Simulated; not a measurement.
# SBi2O2, PBEsol: a self-consistent calculation at fixed positions

Program: an electronic-structure code (development build), plane waves with its own PAW datasets. The cell is a known structure type with other elements put in, then strained and with its atoms displaced. It was generated, and needn't be a real material.

## Input

Lengths are in Å, energies in eV and positions fractional. Keys for the starting density, mixing and convergence are left out.

```yaml
crystal:
  lattice:
    - [0.084131, 3.886085, -0.002924]
    - [3.8864, 0.084131, 0.052501]
    - [1.902871, 1.989697, -6.033019]
  atoms:
    - { symbol: S, position: [0.005253, 0.013352, 0.964364] }
    - { symbol: Bi, position: [0.380215, 0.32967, 0.302997] }
    - { symbol: Bi, position: [0.59225, 0.604082, 0.704645] }
    - { symbol: O, position: [0.472298, 0.97914, 0.009826] }
    - { symbol: O, position: [0.973035, 0.551678, 0.019004] }
kpoints:
  mp_grid: { grid: [5, 5, 3], shift: [0.0, 0.5, 0.5] }
magnetization:
  spin_polarized: false
scf:
  occupations: { method: fermi_dirac }
  lower_state_search: "off"
hamiltonian:
  pseudopotentials: { kind: paw }
  xc: pbesol
basis:
  ecutwfc: 420
```

## Result

- Free energy: -26485.7468 eV per cell, -5297.1494 eV per atom (its zero depends on the PAW datasets)
- Energy extrapolated to zero smearing: -26485.7124 eV per cell
- Valence electrons: 48
- k-points at the start of the run: 38
- Spin: not polarised

Electrons near each atom are the smooth valence density's integral over a sphere (radii in Å: S 1.32, Bi 1.40, O 0.95). The spheres may overlap, only waves up to 11 Å⁻¹ are summed, and the values aren't ionic charges.

| Atom | Electrons |
|---|---|
| S 1 | 5.74 |
| Bi 2 | 12.60 |
| Bi 3 | 12.65 |
| O 4 | 5.59 |
| O 5 | 5.66 |

Long-wave Fourier components of the smooth valence density, as its integral over the cell times exp(-iG·r), in electrons:

| h k l | d, Å | Re | Im |
|---|---|---|---|
| 0 0 1 | 6.056 | 8.11 | 0.24 |
| 0 1 0 | 3.727 | -8.58 | -0.70 |
| 1 0 1 | 3.700 | -3.29 | -0.08 |
| 1 0 0 | 3.695 | -11.5 | -1.41 |
| 0 1 1 | 3.668 | -5.98 | 1.01 |
| 0 0 2 | 3.028 | -2.06 | 0.04 |
| 0 1 -1 | 2.837 | 15.3 | 4.08 |
| 1 1 1 | 2.807 | 7.25 | 3.95 |
| 1 0 2 | 2.802 | 16.3 | 0.93 |
| 1 0 -1 | 2.796 | 13.9 | 1.00 |
| 0 1 2 | 2.761 | 16.1 | 5.13 |
| 1 -1 0 | 2.688 | 7.79 | -3.54 |
| 1 1 0 | 2.564 | -5.23 | -0.69 |
| 1 1 2 | 2.530 | -13.2 | -0.57 |

This state isn't known to be the ground state.
